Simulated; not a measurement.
# Li4Se8Ga4, PBE: a self-consistent calculation at fixed positions

Program: an electronic-structure code (development build), plane waves with its own PAW datasets. The cell matches entry 1531591 of the Crystallography Open Database, at 1.008 times its volume per atom.

## Input

Lengths are in Å, energies in eV and positions fractional. Keys for the starting density, mixing and convergence are left out.

```yaml
crystal:
  lattice:
    - [6.850738, 0.0, 0.0]
    - [0.0, 8.259591, 0.0]
    - [0.0, 0.0, 6.552923]
  atoms:
    - { symbol: Li, position: [0.41, 0.878, 0.118] }
    - { symbol: Li, position: [0.59, 0.122, 0.618] }
    - { symbol: Li, position: [0.09, 0.378, 0.618] }
    - { symbol: Li, position: [0.91, 0.622, 0.118] }
    - { symbol: Se, position: [0.9064, 0.6348, 0.5064] }
    - { symbol: Se, position: [0.0936, 0.3652, 0.0064] }
    - { symbol: Se, position: [0.5936, 0.1348, 0.0064] }
    - { symbol: Se, position: [0.4064, 0.8652, 0.5064] }
    - { symbol: Se, position: [0.0661, 0.8814, 0.9907] }
    - { symbol: Se, position: [0.9339, 0.1186, 0.4907] }
    - { symbol: Se, position: [0.4339, 0.3814, 0.4907] }
    - { symbol: Se, position: [0.5661, 0.6186, 0.9907] }
    - { symbol: Ga, position: [0.073, 0.8741, 0.6229] }
    - { symbol: Ga, position: [0.927, 0.1259, 0.1229] }
    - { symbol: Ga, position: [0.427, 0.3741, 0.1229] }
    - { symbol: Ga, position: [0.573, 0.6259, 0.6229] }
kpoints:
  mp_grid: { grid: [3, 2, 3], shift: [0.0, 0.0, 0.0] }
magnetization:
  spin_polarized: false
scf:
  occupations: { method: fermi_dirac }
  lower_state_search: "off"
hamiltonian:
  pseudopotentials: { kind: paw }
  xc: pbe
basis:
  ecutwfc: 420
```

## Result

- Free energy: -59717.9728 eV per cell, -3732.3733 eV per atom (its zero depends on the PAW datasets)
- Energy extrapolated to zero smearing: -59717.9728 eV per cell
- Valence electrons: 192
- k-points at the start of the run: 8
- Spin: not polarised

Electrons near each atom are the smooth valence density's integral over a sphere (radii in Å: Li 1.40, Se 1.40, Ga 1.40). The spheres may overlap, only waves up to 11 Å⁻¹ are summed, and the values aren't ionic charges.

| Atom | Electrons |
|---|---|
| Li 1 | 2.80 |
| Li 2 | 2.80 |
| Li 3 | 2.80 |
| Li 4 | 2.80 |
| Se 5 | 15.11 |
| Se 6 | 15.11 |
| Se 7 | 15.11 |
| Se 8 | 15.11 |
| Se 9 | 15.12 |
| Se 10 | 15.12 |
| Se 11 | 15.12 |
| Se 12 | 15.12 |
| Ga 13 | 12.14 |
| Ga 14 | 12.14 |
| Ga 15 | 12.14 |
| Ga 16 | 12.14 |

Long-wave Fourier components of the smooth valence density, as its integral over the cell times exp(-iG·r), in electrons:

| h k l | d, Å | Re | Im |
|---|---|---|---|
| 1 1 0 | 5.273 | 29.1 | 0.00 |
| 1 -1 0 | 5.273 | 29.1 | 0.00 |
| 0 1 1 | 5.133 | -21.4 | -21.7 |
| 0 1 -1 | 5.133 | 21.4 | -21.7 |
| 0 2 0 | 4.130 | -2.35 | 0.00 |
| 1 1 1 | 4.108 | 8.46 | 10.4 |
| 1 1 -1 | 4.108 | -8.46 | 10.4 |
| 1 -1 1 | 4.108 | 8.46 | 10.4 |
| 1 -1 -1 | 4.108 | -8.46 | 10.4 |
| 1 2 0 | 3.537 | 67.5 | 0.00 |
| 1 -2 0 | 3.537 | -67.5 | 0.00 |
| 2 0 0 | 3.425 | 76.8 | 0.00 |
| 0 0 2 | 3.276 | 93.5 | -43.7 |
| 2 1 0 | 3.164 | 7.17 | 0.00 |

This state isn't known to be the ground state.
